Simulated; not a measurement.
# La2Fe2As2N2, a composed functional: a self-consistent calculation at fixed positions

Program: an electronic-structure code (development build), plane waves with its own PAW datasets. The cell is a known structure type with other elements put in, then strained and with its atoms displaced. It was generated, and needn't be a real material.

## Input

Lengths are in Å, energies in eV and positions fractional. Keys for the starting density, mixing and convergence are left out.

```yaml
crystal:
  lattice:
    - [3.98328, -0.020804, -0.010922]
    - [-0.020804, 3.917544, -0.035027]
    - [-0.023658, -0.075871, 8.688605]
  atoms:
    - { symbol: La, position: [0.273271, 0.263629, 0.139775] }
    - { symbol: La, position: [0.751483, 0.76543, 0.861761] }
    - { symbol: Fe, position: [0.738811, 0.257259, 0.50774] }
    - { symbol: Fe, position: [0.304652, 0.756387, 0.511562] }
    - { symbol: As, position: [0.291744, 0.187761, 0.675751] }
    - { symbol: As, position: [0.742037, 0.7596, 0.341967] }
    - { symbol: "N", position: [0.736846, 0.228261, 0.988447] }
    - { symbol: "N", position: [0.232581, 0.773214, 0.006319] }
kpoints:
  mp_grid: { grid: [5, 5, 2], shift: [0.5, 0.0, 0.5] }
magnetization:
  spin_polarized: false
scf:
  occupations: { method: fermi_dirac, width: 0.0284 }
  lower_state_search: "off"
hamiltonian:
  pseudopotentials: { kind: paw }
  xc: { exchange: { pbe: 0.11, slater: 0.89 }, correlation: pbe }
basis:
  ecutwfc: 420
```

## Result

- Free energy: -31121.5508 eV per cell, -3890.1939 eV per atom (its zero depends on the PAW datasets)
- Energy extrapolated to zero smearing: -31121.5362 eV per cell
- Valence electrons: 94
- k-points at the start of the run: 25
- Spin: not polarised

Electrons near each atom are the smooth valence density's integral over a sphere (radii in Å: La 1.40, Fe 1.40, As 1.40, N 1.02). The spheres may overlap, only waves up to 11 Å⁻¹ are summed, and the values aren't ionic charges.

| Atom | Electrons |
|---|---|
| La 1 | 8.51 |
| La 2 | 8.63 |
| Fe 3 | 15.75 |
| Fe 4 | 15.88 |
| As 5 | 14.30 |
| As 6 | 14.21 |
| N 7 | 4.81 |
| N 8 | 4.78 |

Long-wave Fourier components of the smooth valence density, as its integral over the cell times exp(-iG·r), in electrons:

| h k l | d, Å | Re | Im |
|---|---|---|---|
| 0 0 1 | 8.688 | -22.6 | 2.75 |
| 0 0 2 | 4.344 | 20.8 | -1.58 |
| 1 0 0 | 3.983 | -9.71 | 1.21 |
| 0 1 0 | 3.917 | 6.31 | 0.88 |
| 1 0 -1 | 3.628 | -4.18 | 0.01 |
| 1 0 1 | 3.613 | 17.0 | -3.76 |
| 0 1 -1 | 3.595 | -11.6 | -5.38 |
| 0 1 1 | 3.547 | 9.43 | 2.60 |
| 1 0 -2 | 2.944 | 22.9 | -0.33 |
| 0 1 -2 | 2.935 | 21.1 | 3.27 |
| 1 0 2 | 2.928 | -28.1 | 5.18 |
| 0 0 3 | 2.896 | -2.70 | 1.19 |
| 0 1 2 | 2.884 | -23.8 | -0.32 |
| 1 -1 0 | 2.808 | -3.37 | -3.34 |

This state isn't known to be the ground state.
